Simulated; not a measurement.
# NiSe, PBEsol with spin-orbit coupling: a self-consistent calculation at fixed positions

Program: an electronic-structure code (development build), plane waves with its own PAW datasets. The cell is a known structure type with other elements put in, at an estimated volume. It was generated, and needn't be a real material.

## Input

Lengths are in Å, energies in eV and positions fractional. Keys for the starting density, mixing and convergence are left out.

```yaml
crystal:
  lattice:
    - [0.0, 2.74863017, 2.74863017]
    - [2.74863017, 0.0, 2.74863017]
    - [2.74863017, 2.74863017, 0.0]
  atoms:
    - { symbol: Ni, position: [0.0, 0.0, 0.0], spin: 2, spin_axis: [-0.30475, -0.88607, 0.34929] }
    - { symbol: Se, position: [0.25, 0.25, 0.25] }
kpoints:
  mp_grid: { grid: [6, 6, 6], shift: [0.0, 0.0, 0.0] }
magnetization:
  noncollinear: true
  spin_orbit: true
scf:
  occupations: { method: cold, width: 0.2131 }
hamiltonian:
  pseudopotentials: { kind: paw_fr }
  xc: pbesol
basis:
  ecutwfc: 420
```

## Result

- Free energy: -11229.8289 eV per cell, -5614.9145 eV per atom (its zero depends on the PAW datasets)
- Energy extrapolated to zero smearing: -11229.8304 eV per cell
- Valence electrons: 34
- k-points at the start of the run: 216
- Spin: spinor wavefunctions, with every site's spin moment under 0.01 μB

Electrons near each atom are the smooth valence density's integral over a sphere (radii in Å: Ni 1.38, Se 1.40). The spheres may overlap, only waves up to 11 Å⁻¹ are summed, and the values aren't ionic charges.

| Atom | Electrons |
|---|---|
| Ni 1 | 17.59 |
| Se 2 | 15.07 |

Long-wave Fourier components of the smooth valence density, as the integral over the cell of the density times exp(-iG·r), in electrons:

| h k l | d, Å | Re | Im |
|---|---|---|---|
| 0 0 1 | 3.174 | 13.9 | -11.2 |
| 0 1 0 | 3.174 | 13.9 | -11.2 |
| 1 0 0 | 3.174 | 13.9 | -11.2 |
| 1 1 1 | 3.174 | 13.9 | 11.2 |
| 0 1 1 | 2.749 | 2.77 | 0.00 |
| 1 0 1 | 2.749 | 2.77 | 0.00 |
| 1 1 0 | 2.749 | 2.77 | 0.00 |
| 0 1 -1 | 1.944 | 17.8 | 0.00 |
| 1 0 -1 | 1.944 | 17.8 | 0.00 |
| 1 1 2 | 1.944 | 17.8 | 0.00 |
| 1 2 1 | 1.944 | 17.8 | 0.00 |
| 1 -1 0 | 1.944 | 17.8 | 0.00 |
| 2 1 1 | 1.944 | 17.8 | 0.00 |
| 0 1 2 | 1.657 | 8.76 | 6.32 |

This state isn't known to be the ground state.
